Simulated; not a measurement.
# NaZn4Bi3, a composed functional: a self-consistent calculation at fixed positions

Program: an electronic-structure code (development build), plane waves with its own PAW datasets. The cell is a known structure type with other elements put in, then strained and with its atoms displaced. It was generated, and needn't be a real material.

## Input

Lengths are in Å, energies in eV and positions fractional. Keys for the starting density, mixing and convergence are left out.

```yaml
crystal:
  lattice:
    - [2.16607, 3.84617, 0.008627]
    - [-2.209093, 3.87101, 0.070394]
    - [-0.147927, -2.452538, 11.489102]
  atoms:
    - { symbol: Na, position: [0.505209, 0.509688, 0.492953] }
    - { symbol: Zn, position: [0.067374, 0.104362, 0.274552] }
    - { symbol: Zn, position: [0.904001, 0.872792, 0.723201] }
    - { symbol: Zn, position: [0.290039, 0.343377, 0.917655] }
    - { symbol: Zn, position: [0.708399, 0.668163, 0.09633] }
    - { symbol: Bi, position: [0.222177, 0.225458, 0.680359] }
    - { symbol: Bi, position: [0.764846, 0.780867, 0.332928] }
    - { symbol: Bi, position: [0.052872, 0.931184, 0.984704] }
kpoints:
  mp_grid: { grid: [5, 5, 2], shift: [0.0, 0.0, 0.0] }
magnetization:
  spin_polarized: false
scf:
  occupations: { method: fermi_dirac }
  lower_state_search: "off"
hamiltonian:
  pseudopotentials: { kind: paw }
  xc: { exchange: { rpbe: 0.44, pbe: 0.56 }, correlation: vwn5 }
basis:
  ecutwfc: 420
```

## Result

- Free energy: -52425.5827 eV per cell, -6553.1978 eV per atom (its zero depends on the PAW datasets)
- Energy extrapolated to zero smearing: -52425.5498 eV per cell
- Valence electrons: 102
- k-points at the start of the run: 26
- Spin: not polarised

Electrons near each atom are the smooth valence density's integral over a sphere (radii in Å: Na 1.40, Zn 1.40, Bi 1.40). The spheres may overlap, only waves up to 11 Å⁻¹ are summed, and the values aren't ionic charges.

| Atom | Electrons |
|---|---|
| Na 1 | 8.27 |
| Zn 2 | 11.29 |
| Zn 3 | 11.39 |
| Zn 4 | 11.46 |
| Zn 5 | 11.18 |
| Bi 6 | 13.16 |
| Bi 7 | 13.14 |
| Bi 8 | 13.16 |

Long-wave Fourier components of the smooth valence density, as its integral over the cell times exp(-iG·r), in electrons:

| h k l | d, Å | Re | Im |
|---|---|---|---|
| 0 0 1 | 11.510 | 8.28 | 0.64 |
| 0 0 2 | 5.755 | -5.17 | 3.14 |
| 0 0 3 | 3.837 | 28.7 | -0.14 |
| 1 1 -1 | 3.825 | 18.9 | 3.79 |
| 0 1 0 | 3.814 | 9.46 | 5.91 |
| 1 1 0 | 3.781 | -8.87 | 1.30 |
| 1 0 0 | 3.759 | 16.3 | -1.43 |
| 1 0 -1 | 3.711 | -9.50 | -6.24 |
| 0 1 -1 | 3.705 | -9.03 | 2.57 |
| 0 1 1 | 3.541 | 15.9 | 2.55 |
| 1 1 -2 | 3.496 | 26.1 | -1.87 |
| 1 0 1 | 3.450 | 24.9 | -3.37 |
| 1 1 1 | 3.398 | -20.2 | 0.18 |
| 1 0 -2 | 3.341 | -21.1 | -4.96 |

This state isn't known to be the ground state.
